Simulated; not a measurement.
# F2Au2Na2, r2SCAN0: a self-consistent calculation at fixed positions

Program: an electronic-structure code (development build), plane waves with its own PAW datasets. The cell is a known structure type with other elements put in, then strained and with its atoms displaced. It was generated, and needn't be a real material.

## Input

Lengths are in Å, energies in eV and positions fractional. Keys for the starting density, mixing and convergence are left out.

```yaml
crystal:
  lattice:
    - [4.12828, -0.068842, 0.057054]
    - [-2.123759, 3.547437, -0.163132]
    - [0.105976, -0.288701, 7.772371]
  atoms:
    - { symbol: F, position: [0.359434, 0.646788, 0.720847] }
    - { symbol: F, position: [0.714129, 0.332166, 0.274971] }
    - { symbol: Au, position: [0.37796, 0.638001, 0.25483] }
    - { symbol: Au, position: [0.689009, 0.335769, 0.726309] }
    - { symbol: Na, position: [0.985122, 0.99412, 0.020273] }
    - { symbol: Na, position: [0.935632, 0.886681, 0.513905] }
kpoints:
  mp_grid: { grid: [3, 3, 1], shift: [0, 0, 0] }
magnetization:
  spin_polarized: false
scf:
  occupations: { method: fermi_dirac, width: 0.0121 }
hamiltonian:
  pseudopotentials: { kind: paw }
  xc: r2scan0
basis:
  ecutwfc: 500
```

## Result

The hybrid ran on the mesh above. Its free energy and density were then corrected to a 5×5×3 mesh, by adding the change that an r2SCAN run showed between the two meshes.

- Free energy: -30914.4971 eV per cell, -5152.4162 eV per atom (its zero depends on the PAW datasets)
- Valence electrons: 70
- k-points at the start of the run: 5
- Spin: not polarised

Electrons near each atom are the smooth valence density's integral over a sphere (radii in Å: F 0.96, Au 1.40, Na 1.40). The spheres may overlap, only waves up to 11 Å⁻¹ are summed, and the values aren't ionic charges.

| Atom | Electrons |
|---|---|
| F 1 | 6.68 |
| F 2 | 6.68 |
| Au 3 | 17.75 |
| Au 4 | 17.74 |
| Na 5 | 8.24 |
| Na 6 | 8.33 |

Long-wave Fourier components of the smooth valence density, as its integral over the cell times exp(-iG·r), in electrons:

| h k l | d, Å | Re | Im |
|---|---|---|---|
| 0 0 1 | 7.754 | -5.48 | -0.55 |
| 0 0 2 | 3.877 | -25.0 | -6.74 |
| 1 -1 0 | 3.606 | -0.91 | 2.74 |
| 1 0 0 | 3.506 | -6.12 | 7.76 |
| 0 1 0 | 3.504 | -9.52 | 3.18 |
| 1 -1 1 | 3.349 | 16.2 | -1.08 |
| 0 1 -1 | 3.287 | -6.73 | -3.68 |
| 1 0 -1 | 3.214 | 12.8 | -5.37 |
| 1 -1 -1 | 3.196 | -10.9 | 7.28 |
| 1 0 1 | 3.176 | -8.05 | -1.83 |
| 0 1 1 | 3.107 | 13.8 | -2.25 |
| 1 -1 2 | 2.724 | 23.3 | -7.01 |
| 0 1 -2 | 2.702 | 27.8 | 6.29 |
| 1 0 -2 | 2.621 | 26.0 | 1.05 |

This state isn't known to be the ground state.
